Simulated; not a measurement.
# In2Nb6, PBEsol with spin-orbit coupling: a self-consistent calculation at fixed positions

Program: an electronic-structure code (development build), plane waves with its own PAW datasets. The cell is a known structure type with other elements put in, at an estimated volume. It was generated, and needn't be a real material.

## Input

Lengths are in Å, energies in eV and positions fractional. Keys for the starting density, mixing and convergence are left out.

```yaml
crystal:
  lattice:
    - [5.00732471, 0.0, 0.0]
    - [-2.50366235, 4.33647399, 0.0]
    - [0.0, 0.0, 8.87403146]
  atoms:
    - { symbol: In, position: [0.3333, 0.6667, 0.25] }
    - { symbol: In, position: [0.6666, 0.3333, 0.75] }
    - { symbol: Nb, position: [0.0, 0.0, 0.25], spin: 1, spin_axis: [0.0, 0.0, 1.0] }
    - { symbol: Nb, position: [0.0, 0.0, 0.75], spin: 1, spin_axis: [0.0, 0.0, 1.0] }
    - { symbol: Nb, position: [0.3333, 0.6667, 0.583], spin: 1, spin_axis: [0.0, 0.0, 1.0] }
    - { symbol: Nb, position: [0.6666, 0.3333, 0.083], spin: 1, spin_axis: [0.0, 0.0, 1.0] }
    - { symbol: Nb, position: [0.3333, 0.6667, 0.917], spin: 1, spin_axis: [0.0, 0.0, 1.0] }
    - { symbol: Nb, position: [0.6667, 0.3334, 0.417], spin: 1, spin_axis: [0.0, 0.0, 1.0] }
kpoints:
  mp_grid: { grid: [4, 4, 2], shift: [0.0, 0.0, 0.0] }
magnetization:
  noncollinear: true
  spin_orbit: true
scf:
  occupations: { method: fermi_dirac }
hamiltonian:
  pseudopotentials: { kind: paw_fr }
  xc: pbesol
basis:
  ecutwfc: 420
```

## Result

- Free energy: -38027.3367 eV per cell, -4753.4171 eV per atom (its zero depends on the PAW datasets)
- Energy extrapolated to zero smearing: -38027.2146 eV per cell
- Valence electrons: 104
- k-points at the start of the run: 32
- Spin: spinor wavefunctions, with every site's spin moment under 0.01 μB

Electrons near each atom are the smooth valence density's integral over a sphere (radii in Å: In 1.40, Nb 1.40). The spheres may overlap, only waves up to 11 Å⁻¹ are summed, and the values aren't ionic charges.

| Atom | Electrons |
|---|---|
| In 1 | 11.66 |
| In 2 | 11.66 |
| Nb 3 | 11.00 |
| Nb 4 | 11.00 |
| Nb 5 | 11.02 |
| Nb 6 | 11.02 |
| Nb 7 | 11.02 |
| Nb 8 | 11.02 |

Long-wave Fourier components of the smooth valence density, as the integral over the cell of the density times exp(-iG·r), in electrons:

| h k l | d, Å | Re | Im |
|---|---|---|---|
| 0 0 2 | 4.437 | -19.7 | 0.00 |
| 0 1 0 | 4.337 | -9.73 | 0.00 |
| 1 0 0 | 4.337 | -9.74 | -0.01 |
| 1 -1 0 | 4.337 | -9.75 | -0.01 |
| 0 1 1 | 3.896 | 1.06 | 0.00 |
| 0 1 -1 | 3.896 | -1.06 | 0.00 |
| 1 0 1 | 3.896 | -1.06 | -0.01 |
| 1 0 -1 | 3.896 | 1.05 | 0.00 |
| 1 -1 1 | 3.896 | 1.06 | 0.00 |
| 1 -1 -1 | 3.896 | -1.06 | 0.00 |
| 0 1 2 | 3.101 | -12.9 | 0.00 |
| 0 1 -2 | 3.101 | -12.9 | 0.00 |
| 1 0 2 | 3.101 | -12.9 | 0.00 |
| 1 0 -2 | 3.101 | -12.9 | 0.00 |

This state isn't known to be the ground state.
